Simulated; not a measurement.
# Rh3DyB2, a composed functional: a self-consistent calculation at fixed positions

Program: an electronic-structure code (development build), plane waves with its own PAW datasets. The cell is a known structure type with other elements put in, at an estimated volume. It was generated, and needn't be a real material.

## Input

Lengths are in Å, energies in eV and positions fractional. Keys for the starting density, mixing and convergence are left out.

```yaml
crystal:
  lattice:
    - [2.61795113, 4.53442109, 0.0]
    - [-2.61795113, 4.53442109, 0.0]
    - [0.0, 0.0, 3.12463485]
  atoms:
    - { symbol: Rh, position: [0.5, 0.5, 0.5], spin: 1.0 }
    - { symbol: Rh, position: [0.5, 0.0, 0.5], spin: 1.0 }
    - { symbol: Rh, position: [0.0, 0.5, 0.5], spin: 1.0 }
    - { symbol: Dy, position: [0.0, 0.0, 0.0], spin: 5.0 }
    - { symbol: B, position: [0.3333, 0.3334, 0.0] }
    - { symbol: B, position: [0.6666, 0.6667, 0.0] }
kpoints:
  mp_grid: { grid: [2, 2, 4], shift: [0, 0, 0] }
magnetization:
  spin_polarized: true
scf:
  occupations: { method: fermi_dirac }
hamiltonian:
  pseudopotentials: { kind: paw }
  xc:
    exchange: pbe
    correlation: pbe
    exx: { coeff: 0.21, omega: 0.335 }
basis:
  ecutwfc: 420
```

## Result

The hybrid ran on the mesh above. Its free energy and density were then corrected to a 4×4×6 mesh, by adding the change that a PBE run showed between the two meshes.

- Free energy: -30136.2085 eV per cell, -5022.7014 eV per atom (its zero depends on the PAW datasets)
- Valence electrons: 77
- k-points at the start of the run: 9
- Spin: collinear
- Total spin moment of the cell: about 5.3 μB

Electrons near each atom are the smooth valence density's integral over a sphere (radii in Å: Rh 1.40, Dy 1.40, B 1.15). The spheres may overlap, only waves up to 11 Å⁻¹ are summed, and the values aren't ionic charges. The spin moments are the program's own, from other spheres that don't overlap.

| Atom | Electrons | Spin moment, μB |
|---|---|---|
| Rh 1 | 16.90 | -0.02 |
| Rh 2 | 16.90 | -0.02 |
| Rh 3 | 16.90 | -0.02 |
| Dy 4 | 17.83 | 5.06 |
| B 5 | 3.11 | -0.02 |
| B 6 | 3.11 | -0.02 |

Long-wave Fourier components of the smooth valence density, as its integral over the cell times exp(-iG·r), in electrons:

| h k l | d, Å | Re | Im |
|---|---|---|---|
| 0 1 0 | 4.534 | -0.10 | 0.00 |
| 1 0 0 | 4.534 | -0.10 | 0.00 |
| 1 1 0 | 4.534 | -0.10 | 0.00 |
| 0 0 1 | 3.125 | -17.5 | 0.00 |
| 1 -1 0 | 2.618 | 3.67 | 0.00 |
| 1 2 0 | 2.618 | 3.67 | 0.00 |
| 2 1 0 | 2.618 | 3.67 | 0.00 |
| 0 1 1 | 2.573 | 19.3 | 0.00 |
| 0 1 -1 | 2.573 | 19.3 | 0.00 |
| 1 0 1 | 2.573 | 19.3 | 0.00 |
| 1 0 -1 | 2.573 | 19.3 | 0.00 |
| 1 1 1 | 2.573 | 19.3 | 0.00 |
| 1 1 -1 | 2.573 | 19.3 | 0.00 |
| 0 2 0 | 2.267 | 32.8 | 0.00 |

This state isn't known to be the ground state. An open f shell has many self-consistent states, and a run often ends in a higher one.
